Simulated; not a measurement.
# O6Cl2Co2Sr4, BLYP: a self-consistent calculation at fixed positions

Program: an electronic-structure code (development build), plane waves with its own PAW datasets. The cell matches entry 1525988 of the Crystallography Open Database, at 0.988 times its volume per atom.

## Input

Lengths are in Å, energies in eV and positions fractional. Keys for the starting density, mixing and convergence are left out.

```yaml
crystal:
  lattice:
    - [3.85978172, 0.0, 0.0]
    - [0.0, 3.85978172, 0.0]
    - [0.0, 0.0, 14.1322795]
  atoms:
    - { symbol: O, position: [0.25, 0.75, 0.2285] }
    - { symbol: O, position: [0.75, 0.25, 0.2285] }
    - { symbol: O, position: [0.75, 0.25, 0.7715] }
    - { symbol: O, position: [0.25, 0.75, 0.7715] }
    - { symbol: Cl, position: [0.25, 0.25, 0.42383] }
    - { symbol: Cl, position: [0.75, 0.75, 0.57617] }
    - { symbol: Co, position: [0.25, 0.25, 0.20508] }
    - { symbol: Co, position: [0.75, 0.75, 0.79492] }
    - { symbol: Sr, position: [0.75, 0.75, 0.09766] }
    - { symbol: Sr, position: [0.25, 0.25, 0.90234] }
    - { symbol: O, position: [0.25, 0.25, 0.0752] }
    - { symbol: O, position: [0.75, 0.75, 0.9248] }
    - { symbol: Sr, position: [0.75, 0.75, 0.34375] }
    - { symbol: Sr, position: [0.25, 0.25, 0.65625] }
kpoints:
  mp_grid: { grid: [5, 5, 2], shift: [0.5, 0.5, 0.5] }
magnetization:
  spin_polarized: false
scf:
  occupations: { method: gaussian, width: 0.016 }
  lower_state_search: "off"
hamiltonian:
  pseudopotentials: { kind: paw }
  xc: blyp
basis:
  ecutwfc: 420
```

## Result

- Free energy: -30096.1415 eV per cell, -2149.7244 eV per atom (its zero depends on the PAW datasets)
- Energy extrapolated to zero smearing: -30096.1415 eV per cell
- Valence electrons: 124
- k-points at the start of the run: 6
- Spin: not polarised

Electrons near each atom are the smooth valence density's integral over a sphere (radii in Å: O 0.95, Cl 1.28, Co 1.39, Sr 1.40). The spheres may overlap, only waves up to 11 Å⁻¹ are summed, and the values aren't ionic charges.

| Atom | Electrons |
|---|---|
| O 1 | 5.69 |
| O 2 | 5.69 |
| O 3 | 5.69 |
| O 4 | 5.69 |
| Cl 5 | 6.30 |
| Cl 6 | 6.30 |
| Co 7 | 17.41 |
| Co 8 | 17.41 |
| Sr 9 | 8.12 |
| Sr 10 | 8.12 |
| O 11 | 5.66 |
| O 12 | 5.66 |
| Sr 13 | 8.12 |
| Sr 14 | 8.12 |

Long-wave Fourier components of the smooth valence density, as its integral over the cell times exp(-iG·r), in electrons:

| h k l | d, Å | Re | Im |
|---|---|---|---|
| 0 0 1 | 14.132 | 16.1 | 0.00 |
| 0 0 2 | 7.066 | -35.9 | 0.00 |
| 0 0 3 | 4.711 | -20.5 | 0.00 |
| 0 1 1 | 3.723 | -18.6 | 0.00 |
| 0 1 -1 | 3.723 | 18.6 | 0.00 |
| 1 0 1 | 3.723 | -18.6 | 0.00 |
| 1 0 -1 | 3.723 | 18.6 | 0.00 |
| 0 0 4 | 3.533 | 5.99 | 0.00 |
| 0 1 2 | 3.387 | -15.0 | 0.00 |
| 0 1 -2 | 3.387 | 15.0 | 0.00 |
| 1 0 2 | 3.387 | -15.0 | 0.00 |
| 1 0 -2 | 3.387 | 15.0 | 0.00 |
| 0 1 3 | 2.986 | 11.1 | 0.00 |
| 0 1 -3 | 2.986 | -11.1 | 0.00 |

This state isn't known to be the ground state.
